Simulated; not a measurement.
# Bi2As2O8, PBE: a self-consistent calculation at fixed positions

Program: an electronic-structure code (development build), plane waves with its own PAW datasets. The cell is a slab in vacuum. It was generated, and needn't be a real material.

## Input

Lengths are in Å, energies in eV and positions fractional. Keys for the starting density, mixing and convergence are left out.

```yaml
crystal:
  lattice:
    - [5.215078, 0.0, 0.0]
    - [-2.193139, 6.539559, 0.0]
    - [0.0, 0.0, 19.44543033]
  atoms:
    - { symbol: Bi, position: [0.520753, 0.046688, 0.41100247] }
    - { symbol: Bi, position: [0.388962, 0.794057, 0.58899753] }
    - { symbol: As, position: [0.110997, 0.212834, 0.52695253] }
    - { symbol: As, position: [0.799874, 0.63337, 0.46967266] }
    - { symbol: O, position: [0.26464, 0.129353, 0.58329266] }
    - { symbol: O, position: [0.617179, 0.564456, 0.54128461] }
    - { symbol: O, position: [0.789702, 0.024918, 0.51183174] }
    - { symbol: O, position: [0.856003, 0.412423, 0.43610786] }
    - { symbol: O, position: [0.634334, 0.712171, 0.4126874] }
    - { symbol: O, position: [0.278093, 0.273353, 0.45916102] }
    - { symbol: O, position: [0.102514, 0.814066, 0.48698739] }
    - { symbol: O, position: [0.041369, 0.409248, 0.56016679] }
kpoints:
  mp_grid: { grid: [4, 3, 1], shift: [0.0, 0.5, 0.0] }
magnetization:
  spin_polarized: false
scf:
  occupations: { method: fermi_dirac }
hamiltonian:
  pseudopotentials: { kind: paw }
  xc: pbe
basis:
  ecutwfc: 420
```

## Result

- Free energy: -39033.9304 eV per cell, -3252.8275 eV per atom (its zero depends on the PAW datasets)
- Energy extrapolated to zero smearing: -39033.9253 eV per cell
- Valence electrons: 108
- k-points at the start of the run: 7
- Spin: not polarised

Electrons near each atom are the smooth valence density's integral over a sphere (radii in Å: Bi 1.40, As 1.40, O 0.95). The spheres may overlap, only waves up to 11 Å⁻¹ are summed, and the values aren't ionic charges.

| Atom | Electrons |
|---|---|
| Bi 1 | 12.37 |
| Bi 2 | 12.35 |
| As 3 | 17.71 |
| As 4 | 16.90 |
| O 5 | 5.86 |
| O 6 | 5.71 |
| O 7 | 5.65 |
| O 8 | 5.62 |
| O 9 | 5.81 |
| O 10 | 5.86 |
| O 11 | 5.70 |
| O 12 | 5.74 |

Long-wave Fourier components of the smooth valence density, as its integral over the cell times exp(-iG·r), in electrons:

| h k l | d, Å | Re | Im |
|---|---|---|---|
| 0 0 1 | 19.445 | -98.9 | -0.60 |
| 0 0 2 | 9.723 | 74.6 | 0.95 |
| 0 1 0 | 6.540 | 3.82 | 1.37 |
| 0 0 3 | 6.482 | -43.5 | -0.93 |
| 0 1 1 | 6.198 | -2.65 | -0.64 |
| 0 1 -1 | 6.198 | -1.72 | -0.16 |
| 0 1 2 | 5.426 | -2.03 | -2.07 |
| 0 1 -2 | 5.426 | -1.56 | -1.83 |
| 1 0 0 | 4.944 | -1.09 | -0.07 |
| 0 0 4 | 4.861 | 14.6 | 0.57 |
| 1 0 1 | 4.792 | 10.3 | 2.78 |
| 1 0 -1 | 4.792 | -14.0 | -4.08 |
| 1 -1 0 | 4.734 | 5.52 | -0.12 |
| 0 1 3 | 4.604 | 8.45 | 5.66 |

This state isn't known to be the ground state.
